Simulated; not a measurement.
# AgMgAsGeLa2I2, r2SCAN: a self-consistent calculation at fixed positions

Program: an electronic-structure code (development build), plane waves with its own PAW datasets. The cell is a stack of two films. It was generated, and needn't be a real material.

## Input

Lengths are in Å, energies in eV and positions fractional. Keys for the starting density, mixing and convergence are left out.

```yaml
crystal:
  lattice:
    - [4.474252, 0.041962, 0.196912]
    - [2.273465, 3.813112, 0.045332]
    - [0.677499, -0.211057, 15.372139]
  atoms:
    - { symbol: Ag, position: [0.227387, 0.057925, 0.111392] }
    - { symbol: Mg, position: [0.906907, 0.730831, 0.057699] }
    - { symbol: As, position: [0.554461, 0.415455, 0.180902] }
    - { symbol: Ge, position: [0.203565, 0.007928, 0.310374] }
    - { symbol: La, position: [0.534956, 0.322269, 0.430812] }
    - { symbol: La, position: [0.522726, 0.346416, 0.933643] }
    - { symbol: I, position: [0.887763, 0.634186, 0.571415] }
    - { symbol: I, position: [0.189055, 0.003299, 0.792618] }
kpoints:
  mp_grid: { grid: [5, 5, 2], shift: [0.0, 0.5, 0.0] }
magnetization:
  spin_polarized: false
scf:
  occupations: { method: fermi_dirac, width: 0.0165 }
  lower_state_search: "off"
hamiltonian:
  pseudopotentials: { kind: paw }
  xc: r2scan
basis:
  ecutwfc: 500
```

## Result

- Free energy: -46287.5996 eV per cell, -5785.9499 eV per atom (its zero depends on the PAW datasets)
- Energy extrapolated to zero smearing: -46287.5978 eV per cell
- Valence electrons: 114
- k-points at the start of the run: 26
- Spin: not polarised

Electrons near each atom are the smooth valence density's integral over a sphere (radii in Å: Ag 1.40, Mg 1.40, As 1.40, Ge 1.40, La 1.40, I 1.40). The spheres may overlap, only waves up to 11 Å⁻¹ are summed, and the values aren't ionic charges.

| Atom | Electrons |
|---|---|
| Ag 1 | 18.18 |
| Mg 2 | 9.10 |
| As 3 | 13.83 |
| Ge 4 | 12.68 |
| La 5 | 8.14 |
| La 6 | 8.15 |
| I 7 | 15.12 |
| I 8 | 15.12 |

Long-wave Fourier components of the smooth valence density, as its integral over the cell times exp(-iG·r), in electrons:

| h k l | d, Å | Re | Im |
|---|---|---|---|
| 0 0 1 | 15.323 | 14.1 | -18.6 |
| 0 0 2 | 7.661 | -0.29 | -15.8 |
| 0 0 3 | 5.108 | -18.1 | -9.41 |
| 1 1 0 | 3.880 | 5.19 | -18.0 |
| 0 0 4 | 3.831 | -12.4 | -23.7 |
| 1 1 1 | 3.818 | 4.26 | -15.0 |
| 1 0 0 | 3.810 | 3.93 | -18.1 |
| 0 1 0 | 3.790 | 12.1 | -4.38 |
| 1 0 1 | 3.778 | -11.4 | -0.24 |
| 1 1 -1 | 3.707 | 13.1 | 4.50 |
| 0 1 -1 | 3.705 | 21.1 | -4.99 |
| 0 1 1 | 3.655 | 0.76 | -8.21 |
| 1 0 -1 | 3.622 | 1.26 | -22.8 |
| 1 1 2 | 3.551 | -19.5 | 39.1 |

This state isn't known to be the ground state.
